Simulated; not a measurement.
# Hg4La2, PBE: a self-consistent calculation at fixed positions

Program: an electronic-structure code (development build), plane waves with its own PAW datasets. The cell is a known structure type with other elements put in, at an estimated volume. It was generated, and needn't be a real material.

## Input

Lengths are in Å, energies in eV and positions fractional. Keys for the starting density, mixing and convergence are left out.

```yaml
crystal:
  lattice:
    - [-2.559412, 3.947335, 4.481026]
    - [5.118824, 0.0, 0.0]
    - [2.559412, 3.947335, -4.481026]
  atoms:
    - { symbol: Hg, position: [0.23, 0.17, 0.89] }
    - { symbol: Hg, position: [0.61, 0.17, 0.27] }
    - { symbol: Hg, position: [0.77, 0.83, 0.11] }
    - { symbol: Hg, position: [0.39, 0.83, 0.73] }
    - { symbol: La, position: [0.89, 0.64, 0.61] }
    - { symbol: La, position: [0.11, 0.36, 0.39] }
kpoints:
  mp_grid: { grid: [3, 4, 3], shift: [0.5, 0.5, 0.5] }
magnetization:
  spin_polarized: false
scf:
  occupations: { method: fermi_dirac }
  lower_state_search: "off"
hamiltonian:
  pseudopotentials: { kind: paw }
  xc: pbe
basis:
  ecutwfc: 420
```

## Result

- Free energy: -67754.6476 eV per cell, -11292.4413 eV per atom (its zero depends on the PAW datasets)
- Energy extrapolated to zero smearing: -67754.5600 eV per cell
- Valence electrons: 102
- k-points at the start of the run: 12
- Spin: not polarised

Electrons near each atom are the smooth valence density's integral over a sphere (radii in Å: Hg 1.40, La 1.40). The spheres may overlap, only waves up to 11 Å⁻¹ are summed, and the values aren't ionic charges.

| Atom | Electrons |
|---|---|
| Hg 1 | 18.61 |
| Hg 2 | 18.61 |
| Hg 3 | 18.61 |
| Hg 4 | 18.61 |
| La 5 | 8.28 |
| La 6 | 8.28 |

Long-wave Fourier components of the smooth valence density, as its integral over the cell times exp(-iG·r), in electrons:

| h k l | d, Å | Re | Im |
|---|---|---|---|
| 0 0 1 | 5.924 | 10.0 | 0.00 |
| 1 0 0 | 5.924 | -10.0 | 0.00 |
| 1 0 -1 | 4.481 | -37.0 | 0.00 |
| 0 1 0 | 4.445 | 22.5 | 0.00 |
| 1 -1 -1 | 4.445 | 22.5 | 0.00 |
| 1 0 1 | 3.947 | 32.3 | 0.00 |
| 0 1 -1 | 3.101 | 24.1 | 0.00 |
| 1 1 0 | 3.101 | -24.1 | 0.00 |
| 1 -1 -2 | 3.101 | 24.0 | 0.00 |
| 2 -1 -1 | 3.101 | -24.0 | 0.00 |
| 0 0 2 | 2.962 | -17.9 | 0.00 |
| 2 0 0 | 2.962 | -17.9 | 0.00 |
| 0 1 2 | 2.951 | 22.2 | 0.00 |
| 1 1 1 | 2.951 | 22.2 | 0.00 |

This state isn't known to be the ground state.
